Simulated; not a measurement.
# Ge2BaAl2, r2SCAN with spin-orbit coupling: a self-consistent calculation at fixed positions

Program: an electronic-structure code (development build), plane waves with its own PAW datasets. The cell matches entry 1532740 of the Crystallography Open Database, at 1.008 times its volume per atom.

## Input

Lengths are in Å, energies in eV and positions fractional. Keys for the starting density, mixing and convergence are left out.

```yaml
crystal:
  lattice:
    - [0.0, 4.196487, 0.0]
    - [4.196487, 0.0, 0.0]
    - [2.098243, 2.098243, -6.745013]
  atoms:
    - { symbol: Ge, position: [0.36237, 0.36237, 0.27526] }
    - { symbol: Ge, position: [0.63763, 0.63763, 0.72474] }
    - { symbol: Ba, position: [0.0, 0.0, 0.0] }
    - { symbol: Al, position: [0.75, 0.25, 0.5] }
    - { symbol: Al, position: [0.25, 0.75, 0.5] }
kpoints:
  mp_grid: { grid: [5, 5, 3], shift: [0.0, 0.0, 0.5] }
magnetization:
  noncollinear: true
  spin_orbit: true
scf:
  occupations: { method: fermi_dirac }
hamiltonian:
  pseudopotentials: { kind: paw_fr }
  xc: r2scan
basis:
  ecutwfc: 500
```

## Result

- Free energy: -15634.3346 eV per cell, -3126.8669 eV per atom (its zero depends on the PAW datasets)
- Energy extrapolated to zero smearing: -15634.3142 eV per cell
- Valence electrons: 44
- k-points at the start of the run: 24
- Spin: spinor wavefunctions, with every site's spin moment under 0.01 μB

Electrons near each atom are the smooth valence density's integral over a sphere (radii in Å: Ge 1.40, Ba 1.40, Al 1.40). The spheres may overlap, only waves up to 11 Å⁻¹ are summed, and the values aren't ionic charges.

| Atom | Electrons |
|---|---|
| Ge 1 | 13.17 |
| Ge 2 | 13.17 |
| Ba 3 | 7.31 |
| Al 4 | 2.16 |
| Al 5 | 2.16 |

Long-wave Fourier components of the smooth valence density, as the integral over the cell of the density times exp(-iG·r), in electrons:

| h k l | d, Å | Re | Im |
|---|---|---|---|
| 0 0 1 | 6.745 | -0.69 | 0.00 |
| 0 1 0 | 4.007 | -9.48 | 0.00 |
| 1 0 0 | 4.007 | -9.48 | 0.00 |
| 0 1 1 | 4.007 | -9.48 | 0.00 |
| 1 0 1 | 4.007 | -9.48 | 0.00 |
| 0 0 2 | 3.373 | -14.2 | 0.00 |
| 0 1 -1 | 3.068 | 20.4 | 0.00 |
| 1 0 -1 | 3.068 | 20.4 | 0.00 |
| 0 1 2 | 3.068 | 20.4 | 0.00 |
| 1 0 2 | 3.068 | 20.4 | 0.00 |
| 1 1 1 | 2.967 | 21.8 | 0.00 |
| 1 -1 0 | 2.967 | 21.8 | 0.00 |
| 1 1 0 | 2.716 | 0.45 | 0.00 |
| 1 1 2 | 2.716 | 0.44 | 0.00 |

This state isn't known to be the ground state.
